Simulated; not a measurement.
# N2C2H3F, r2SCAN: a self-consistent calculation at fixed positions

Program: an electronic-structure code (development build), plane waves with its own PAW datasets. The system is an isolated atom, molecule or cluster in a periodic box.

## Input

Lengths are in Å, energies in eV and positions fractional. Keys for the starting density, mixing and convergence are left out.

```yaml
crystal:
  lattice:
    - [14.06478, 0.0, 0.0]
    - [0.0, 13.989156, 0.0]
    - [0.0, 0.0, 14.194326]
  atoms:
    - { symbol: "N", position: [0.514758285, 0.407171385, 0.591308282] }
    - { symbol: C, position: [0.560044952, 0.430483359, 0.507206238] }
    - { symbol: "N", position: [0.526515944, 0.522372439, 0.467063107] }
    - { symbol: C, position: [0.436902464, 0.53215596, 0.426758691] }
    - { symbol: H, position: [0.45764588, 0.452490945, 0.61580453] }
    - { symbol: H, position: [0.612265841, 0.389830212, 0.487258146] }
    - { symbol: F, position: [0.417175329, 0.610169788, 0.38419547] }
    - { symbol: H, position: [0.387734159, 0.476782972, 0.440176734] }
kpoints:
  mp_grid: { grid: [1, 1, 1], shift: [0.0, 0.0, 0.0] }
magnetization:
  spin_polarized: false
scf:
  occupations: { method: fermi_dirac }
  lower_state_search: "off"
hamiltonian:
  pseudopotentials: { kind: paw }
  xc: r2scan
basis:
  ecutwfc: 500
```

## Result

- Free energy: -2126.7833 eV per cell, -265.8479 eV per atom (its zero depends on the PAW datasets)
- Energy extrapolated to zero smearing: -2126.7833 eV per cell
- Valence electrons: 28
- k-points at the start of the run: 1
- Spin: not polarised

Electrons near each atom are the smooth valence density's integral over a sphere (radii in Å: N 1.02, C 1.06, H 0.66, F 0.96). The spheres may overlap, only waves up to 11 Å⁻¹ are summed, and the values aren't ionic charges.

| Atom | Electrons |
|---|---|
| N 1 | 5.12 |
| C 2 | 4.60 |
| N 3 | 5.18 |
| C 4 | 5.11 |
| H 5 | 0.85 |
| H 6 | 1.03 |
| F 7 | 6.91 |
| H 8 | 0.91 |

Long-wave Fourier components of the smooth valence density, as its integral over the cell times exp(-iG·r), in electrons:

| h k l | d, Å | Re | Im |
|---|---|---|---|
| 0 0 1 | 14.194 | -24.0 | -4.15 |
| 1 0 0 | 14.065 | -25.4 | -2.34 |
| 0 1 0 | 13.989 | -24.2 | 0.49 |
| 1 0 1 | 9.991 | 18.8 | 4.63 |
| 1 0 -1 | 9.991 | 24.9 | -1.96 |
| 0 1 1 | 9.964 | 26.0 | 3.64 |
| 0 1 -1 | 9.964 | 15.8 | -3.37 |
| 1 1 0 | 9.918 | 25.4 | 1.69 |
| 1 -1 0 | 9.918 | 18.6 | 1.98 |
| 1 1 1 | 8.130 | -23.9 | -5.56 |
| 1 1 -1 | 8.130 | -19.6 | 2.83 |
| 1 -1 1 | 8.130 | -9.25 | -2.13 |
| 1 -1 -1 | 8.130 | -23.4 | 0.73 |
| 0 0 2 | 7.097 | 14.2 | 6.44 |

This state isn't known to be the ground state.
